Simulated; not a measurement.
# LaSe, BLYP: a self-consistent calculation at fixed positions

Program: an electronic-structure code (development build), plane waves with its own PAW datasets. The cell is a known structure type with other elements put in, at an estimated volume. It was generated, and needn't be a real material.

## Input

Lengths are in Å, energies in eV and positions fractional. Keys for the starting density, mixing and convergence are left out.

```yaml
crystal:
  lattice:
    - [0.0, 2.939212, 2.939212]
    - [2.939212, 0.0, 2.939212]
    - [2.939212, 2.939212, 0.0]
  atoms:
    - { symbol: La, position: [0.0, 0.0, 0.0] }
    - { symbol: Se, position: [0.5, 0.5, 0.5] }
kpoints:
  mp_grid: { grid: [5, 5, 5], shift: [0.0, 0.0, 0.0] }
magnetization:
  spin_polarized: false
scf:
  occupations: { method: fermi_dirac }
  lower_state_search: "off"
hamiltonian:
  pseudopotentials: { kind: paw }
  xc: blyp
basis:
  ecutwfc: 420
```

## Result

- Free energy: -11752.7984 eV per cell, -5876.3992 eV per atom (its zero depends on the PAW datasets)
- Energy extrapolated to zero smearing: -11752.7792 eV per cell
- Valence electrons: 27
- k-points at the start of the run: 10
- Spin: not polarised

Electrons near each atom are the smooth valence density's integral over a sphere (radii in Å: La 1.40, Se 1.40). The spheres may overlap, only waves up to 11 Å⁻¹ are summed, and the values aren't ionic charges.

| Atom | Electrons |
|---|---|
| La 1 | 8.37 |
| Se 2 | 15.33 |

Long-wave Fourier components of the smooth valence density, as its integral over the cell times exp(-iG·r), in electrons:

| h k l | d, Å | Re | Im |
|---|---|---|---|
| 0 0 1 | 3.394 | -6.93 | 0.00 |
| 0 1 0 | 3.394 | -6.93 | 0.00 |
| 1 0 0 | 3.394 | -6.93 | 0.00 |
| 1 1 1 | 3.394 | -6.93 | 0.00 |
| 0 1 1 | 2.939 | 14.7 | 0.00 |
| 1 0 1 | 2.939 | 14.7 | 0.00 |
| 1 1 0 | 2.939 | 14.7 | 0.00 |
| 1 2 1 | 2.078 | 9.73 | 0.00 |
| 2 1 1 | 2.078 | 9.73 | 0.00 |
| 0 1 -1 | 2.078 | 9.73 | 0.00 |
| 1 0 -1 | 2.078 | 9.73 | 0.00 |
| 1 1 2 | 2.078 | 9.73 | 0.00 |
| 1 -1 0 | 2.078 | 9.73 | 0.00 |
| 0 1 2 | 1.772 | -6.00 | 0.00 |

This state isn't known to be the ground state.
